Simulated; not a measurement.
# DyIn, PBE: a self-consistent calculation at fixed positions

Program: an electronic-structure code (development build), plane waves with its own PAW datasets. The cell is a known structure type with other elements put in, then strained and with its atoms displaced. It was generated, and needn't be a real material.

## Input

Lengths are in Å, energies in eV and positions fractional. Keys for the starting density, mixing and convergence are left out.

```yaml
crystal:
  lattice:
    - [3.744873, 0.00417, -0.008635]
    - [0.00417, 3.741991, 0.004039]
    - [-0.008635, 0.004039, 3.770834]
  atoms:
    - { symbol: Dy, position: [0.99298, 0.998824, 0.001835] }
    - { symbol: In, position: [0.491155, 0.489613, 0.499833] }
kpoints:
  mp_grid: { grid: [5, 5, 5], shift: [0.5, 0.0, 0.0] }
magnetization:
  spin_polarized: false
scf:
  occupations: { method: fermi_dirac }
  lower_state_search: "off"
hamiltonian:
  pseudopotentials: { kind: paw }
  xc: pbe
basis:
  ecutwfc: 420
```

## Result

- Free energy: -16200.7435 eV per cell, -8100.3718 eV per atom (its zero depends on the PAW datasets)
- Energy extrapolated to zero smearing: -16200.3618 eV per cell
- Valence electrons: 33
- k-points at the start of the run: 63
- Spin: not polarised

Electrons near each atom are the smooth valence density's integral over a sphere (radii in Å: Dy 1.40, In 1.40). The spheres may overlap, only waves up to 11 Å⁻¹ are summed, and the values aren't ionic charges.

| Atom | Electrons |
|---|---|
| Dy 1 | 17.91 |
| In 2 | 11.54 |

Long-wave Fourier components of the smooth valence density, as its integral over the cell times exp(-iG·r), in electrons:

| h k l | d, Å | Re | Im |
|---|---|---|---|
| 0 0 1 | 3.771 | 5.52 | -0.18 |
| 1 0 0 | 3.745 | 5.51 | 0.14 |
| 0 1 0 | 3.742 | 5.53 | -0.48 |
| 1 0 -1 | 2.663 | 18.3 | 1.01 |
| 0 1 1 | 2.659 | 18.2 | 0.40 |
| 0 1 -1 | 2.653 | 18.2 | 0.65 |
| 1 0 1 | 2.651 | 18.2 | 0.75 |
| 1 1 0 | 2.650 | 18.1 | 1.40 |
| 1 -1 0 | 2.644 | 18.2 | 0.36 |
| 1 1 -1 | 2.170 | 4.43 | -0.02 |
| 1 -1 -1 | 2.170 | 4.40 | 0.52 |
| 1 1 1 | 2.166 | 4.44 | -0.25 |
| 1 -1 1 | 2.160 | 4.40 | 0.29 |
| 0 0 2 | 1.885 | 12.4 | -0.18 |

This state isn't known to be the ground state.
